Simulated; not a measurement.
# Rb2Cl6Mn, PBE: a self-consistent calculation at fixed positions

Program: an electronic-structure code (development build), plane waves with its own PAW datasets. The cell matches entry 1526814 of the Crystallography Open Database, at 1.015 times its volume per atom.

## Input

Lengths are in Å, energies in eV and positions fractional. Keys for the starting density, mixing and convergence are left out.

```yaml
crystal:
  lattice:
    - [0.0, 4.94410594, 4.94410594]
    - [4.94410594, 0.0, 4.94410594]
    - [4.94410594, 4.94410594, 0.0]
  atoms:
    - { symbol: Rb, position: [0.25, 0.25, 0.25] }
    - { symbol: Rb, position: [0.75, 0.75, 0.75] }
    - { symbol: Cl, position: [0.768, 0.232, 0.232] }
    - { symbol: Cl, position: [0.232, 0.768, 0.232] }
    - { symbol: Cl, position: [0.232, 0.768, 0.768] }
    - { symbol: Cl, position: [0.768, 0.232, 0.768] }
    - { symbol: Cl, position: [0.232, 0.232, 0.768] }
    - { symbol: Cl, position: [0.768, 0.768, 0.232] }
    - { symbol: Mn, position: [0.0, 0.0, 0.0], spin: 4.5 }
kpoints:
  mp_grid: { grid: [3, 3, 3], shift: [0.0, 0.0, 0.0] }
magnetization:
  spin_polarized: true
scf:
  occupations: { method: tetrahedron }
hamiltonian:
  pseudopotentials: { kind: paw }
  xc: pbe
basis:
  ecutwfc: 420
```

## Result

- Free energy: -16923.4955 eV per cell, -1880.3884 eV per atom (its zero depends on the PAW datasets)
- Valence electrons: 75
- k-points at the start of the run: 4
- Spin: collinear
- Total spin moment of the cell: about 3.0 μB

Electrons near each atom are the smooth valence density's integral over a sphere (radii in Å: Rb 1.40, Cl 1.28, Mn 1.40). The spheres may overlap, only waves up to 11 Å⁻¹ are summed, and the values aren't ionic charges. The spin moments are the program's own, from other spheres that don't overlap.

| Atom | Electrons | Spin moment, μB |
|---|---|---|
| Rb 1 | 7.45 | 0.00 |
| Rb 2 | 7.45 | 0.00 |
| Cl 3 | 6.21 | -0.01 |
| Cl 4 | 6.21 | -0.01 |
| Cl 5 | 6.21 | -0.01 |
| Cl 6 | 6.21 | -0.01 |
| Cl 7 | 6.21 | -0.01 |
| Cl 8 | 6.21 | -0.01 |
| Mn 9 | 14.65 | 2.76 |

Long-wave Fourier components of the smooth valence density, as its integral over the cell times exp(-iG·r), in electrons:

| h k l | d, Å | Re | Im |
|---|---|---|---|
| 0 0 1 | 5.709 | 17.1 | 0.00 |
| 0 1 0 | 5.709 | 17.1 | 0.00 |
| 1 0 0 | 5.709 | 17.1 | 0.00 |
| 1 1 1 | 5.709 | 17.1 | 0.00 |
| 0 1 1 | 4.944 | 10.9 | 0.00 |
| 1 0 1 | 4.944 | 10.9 | 0.00 |
| 1 1 0 | 4.944 | 10.9 | 0.00 |
| 1 1 2 | 3.496 | 12.9 | 0.00 |
| 1 -1 0 | 3.496 | 12.9 | 0.00 |
| 0 1 -1 | 3.496 | 12.9 | 0.00 |
| 1 0 -1 | 3.496 | 12.9 | 0.00 |
| 1 2 1 | 3.496 | 12.9 | 0.00 |
| 2 1 1 | 3.496 | 12.9 | 0.00 |
| 1 -1 1 | 2.981 | 9.39 | 0.00 |

This state isn't known to be the ground state.
